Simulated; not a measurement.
# LaSb, r2SCAN: a self-consistent calculation at fixed positions

Program: an electronic-structure code (development build), plane waves with its own PAW datasets. The cell is a known structure type with other elements put in, at an estimated volume. It was generated, and needn't be a real material.

## Input

Lengths are in Å, energies in eV and positions fractional. Keys for the starting density, mixing and convergence are left out.

```yaml
crystal:
  lattice:
    - [0.0, 3.21173, 3.21173]
    - [3.21173, 0.0, 3.21173]
    - [3.21173, 3.21173, 0.0]
  atoms:
    - { symbol: La, position: [0.5, 0.5, 0.5] }
    - { symbol: Sb, position: [0.0, 0.0, 0.0] }
kpoints:
  mp_grid: { grid: [5, 5, 5], shift: [0.0, 0.0, 0.0] }
magnetization:
  spin_polarized: false
scf:
  occupations: { method: cold, width: 0.0517 }
  lower_state_search: "off"
hamiltonian:
  pseudopotentials: { kind: paw }
  xc: r2scan
basis:
  ecutwfc: 500
```

## Result

- Free energy: -12766.7978 eV per cell, -6383.3989 eV per atom (its zero depends on the PAW datasets)
- Energy extrapolated to zero smearing: -12766.7975 eV per cell
- Valence electrons: 26
- k-points at the start of the run: 10
- Spin: not polarised

Electrons near each atom are the smooth valence density's integral over a sphere (radii in Å: La 1.40, Sb 1.40). The spheres may overlap, only waves up to 11 Å⁻¹ are summed, and the values aren't ionic charges.

| Atom | Electrons |
|---|---|
| La 1 | 8.17 |
| Sb 2 | 13.34 |

Long-wave Fourier components of the smooth valence density, as its integral over the cell times exp(-iG·r), in electrons:

| h k l | d, Å | Re | Im |
|---|---|---|---|
| 0 0 1 | 3.709 | 5.11 | 0.00 |
| 0 1 0 | 3.709 | 5.11 | 0.00 |
| 1 0 0 | 3.709 | 5.11 | 0.00 |
| 1 1 1 | 3.709 | 5.11 | 0.00 |
| 0 1 1 | 3.212 | 13.9 | 0.00 |
| 1 0 1 | 3.212 | 13.9 | 0.00 |
| 1 1 0 | 3.212 | 13.9 | 0.00 |
| 0 1 -1 | 2.271 | 8.88 | 0.00 |
| 1 0 -1 | 2.271 | 8.88 | 0.00 |
| 1 1 2 | 2.271 | 8.88 | 0.00 |
| 1 2 1 | 2.271 | 8.88 | 0.00 |
| 1 -1 0 | 2.271 | 8.88 | 0.00 |
| 2 1 1 | 2.271 | 8.88 | 0.00 |
| 0 1 2 | 1.937 | 4.26 | 0.00 |

This state isn't known to be the ground state.
